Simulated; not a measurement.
# NaCrS2, PBE0: a self-consistent calculation at fixed positions

Program: an electronic-structure code (development build), plane waves with its own PAW datasets. The cell is strained, with displaced atoms. It was generated, and needn't be a real material.

## Input

Lengths are in Å, energies in eV and positions fractional. Keys for the starting density, mixing and convergence are left out.

```yaml
crystal:
  lattice:
    - [3.632273, -0.002073, -0.000516]
    - [-1.817932, 3.145981, 0.0027]
    - [-1.817672, 1.05447, 6.592957]
  atoms:
    - { symbol: Na, position: [0.504544, 0.504311, 0.507117] }
    - { symbol: Cr, position: [0.994044, 0.008923, 0.994436], spin: 3.0 }
    - { symbol: S, position: [0.2669, 0.727669, 0.79456] }
    - { symbol: S, position: [0.734062, 0.267292, 0.196627] }
kpoints:
  mp_grid: { grid: [4, 4, 2], shift: [0, 0, 0] }
magnetization:
  spin_polarized: true
scf:
  occupations: { method: fermi_dirac }
hamiltonian:
  pseudopotentials: { kind: paw }
  xc: pbe0
basis:
  ecutwfc: 420
```

## Result

The hybrid ran on the mesh above. Its free energy and density were then corrected to a 6×6×3 mesh, by adding the change that a PBE run showed between the two meshes.

- Free energy: -6673.8643 eV per cell, -1668.4661 eV per atom (its zero depends on the PAW datasets)
- Valence electrons: 35
- k-points at the start of the run: 20
- Spin: collinear
- Total spin moment of the cell: about 3.0 μB

Electrons near each atom are the smooth valence density's integral over a sphere (radii in Å: Na 1.40, Cr 1.40, S 1.32). The spheres may overlap, only waves up to 11 Å⁻¹ are summed, and the values aren't ionic charges. The spin moments are the program's own, from other spheres that don't overlap.

| Atom | Electrons | Spin moment, μB |
|---|---|---|
| Na 1 | 8.27 | 0.00 |
| Cr 2 | 13.12 | 2.92 |
| S 3 | 5.43 | -0.10 |
| S 4 | 5.40 | -0.11 |

Long-wave Fourier components of the smooth valence density, as the integral over the cell of the density times exp(-iG·r), in electrons:

| h k l | d, Å | Re | Im |
|---|---|---|---|
| 0 0 1 | 6.592 | 7.50 | 0.89 |
| 0 0 2 | 3.296 | 11.6 | -0.22 |
| 1 -1 -1 | 3.108 | 2.29 | 0.29 |
| 1 0 0 | 3.105 | 2.16 | 0.54 |
| 0 1 0 | 3.105 | 2.03 | -0.35 |
| 0 1 1 | 2.998 | 10.7 | -0.92 |
| 1 -1 0 | 2.998 | 10.7 | 0.97 |
| 1 0 -1 | 2.996 | 10.7 | 0.30 |
| 1 -1 -2 | 2.656 | 18.7 | 0.48 |
| 1 0 1 | 2.654 | 18.6 | 0.25 |
| 0 1 -1 | 2.652 | 18.5 | -0.71 |
| 0 1 2 | 2.463 | 0.39 | 0.69 |
| 1 -1 1 | 2.461 | 0.15 | 1.30 |
| 1 0 -2 | 2.461 | 0.29 | -0.52 |

This state isn't known to be the ground state. The atoms' spin moments are those before the correction to the finer mesh. A hybrid can settle in a wrong state on a partly filled d or f shell, so these values are doubtful.
